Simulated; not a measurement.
# Mg2Se6As2, r2SCAN: a self-consistent calculation at fixed positions

Program: an electronic-structure code (development build), plane waves with its own PAW datasets. The cell is a known structure type with other elements put in, then strained and with its atoms displaced. It was generated, and needn't be a real material.

## Input

Lengths are in Å, energies in eV and positions fractional. Keys for the starting density, mixing and convergence are left out.

```yaml
crystal:
  lattice:
    - [6.511019, 0.101025, 0.089926]
    - [-3.168019, 5.413894, -0.018645]
    - [0.036196, -3.610992, 6.768114]
  atoms:
    - { symbol: Mg, position: [0.178531, 0.356942, 0.517416] }
    - { symbol: Mg, position: [0.842619, 0.665901, 0.496362] }
    - { symbol: Se, position: [0.413328, 0.155892, 0.240282] }
    - { symbol: Se, position: [0.088587, 0.500077, 0.243672] }
    - { symbol: Se, position: [0.752801, 0.837096, 0.250093] }
    - { symbol: Se, position: [0.589933, 0.839539, 0.753358] }
    - { symbol: Se, position: [0.905621, 0.494048, 0.755707] }
    - { symbol: Se, position: [0.254209, 0.139723, 0.744785] }
    - { symbol: As, position: [0.449327, 0.897545, 0.332575] }
    - { symbol: As, position: [0.546469, 0.109741, 0.660713] }
kpoints:
  mp_grid: { grid: [3, 4, 3], shift: [0.0, 0.0, 0.5] }
magnetization:
  spin_polarized: false
scf:
  occupations: { method: fermi_dirac }
  lower_state_search: "off"
hamiltonian:
  pseudopotentials: { kind: paw }
  xc: r2scan
basis:
  ecutwfc: 500
```

## Result

- Free energy: -46455.3554 eV per cell, -4645.5355 eV per atom (its zero depends on the PAW datasets)
- Energy extrapolated to zero smearing: -46455.3554 eV per cell
- Valence electrons: 146
- k-points at the start of the run: 19
- Spin: not polarised

Electrons near each atom are the smooth valence density's integral over a sphere (radii in Å: Mg 1.40, Se 1.40, As 1.40). The spheres may overlap, only waves up to 11 Å⁻¹ are summed, and the values aren't ionic charges.

| Atom | Electrons |
|---|---|
| Mg 1 | 8.84 |
| Mg 2 | 8.90 |
| Se 3 | 15.27 |
| Se 4 | 15.16 |
| Se 5 | 15.16 |
| Se 6 | 15.20 |
| Se 7 | 15.20 |
| Se 8 | 15.37 |
| As 9 | 14.87 |
| As 10 | 15.00 |

Long-wave Fourier components of the smooth valence density, as its integral over the cell times exp(-iG·r), in electrons:

| h k l | d, Å | Re | Im |
|---|---|---|---|
| 0 0 1 | 6.784 | -30.1 | 0.47 |
| 1 0 0 | 5.502 | -16.6 | -0.18 |
| 1 -1 0 | 5.298 | -18.2 | -2.92 |
| 0 1 -1 | 5.264 | -15.6 | -0.68 |
| 1 0 -1 | 4.893 | 11.3 | 0.97 |
| 1 -1 1 | 4.887 | 13.0 | 0.35 |
| 0 1 0 | 4.830 | 13.5 | 1.12 |
| 1 0 1 | 3.841 | -3.16 | 0.37 |
| 0 1 -2 | 3.707 | -3.76 | -0.24 |
| 1 -1 -1 | 3.705 | -5.58 | 0.36 |
| 0 0 2 | 3.392 | -65.3 | -3.47 |
| 1 -1 2 | 3.305 | 10.7 | 0.81 |
| 0 1 1 | 3.278 | 10.8 | -0.09 |
| 1 0 -2 | 3.262 | 15.6 | -1.25 |

This state isn't known to be the ground state.
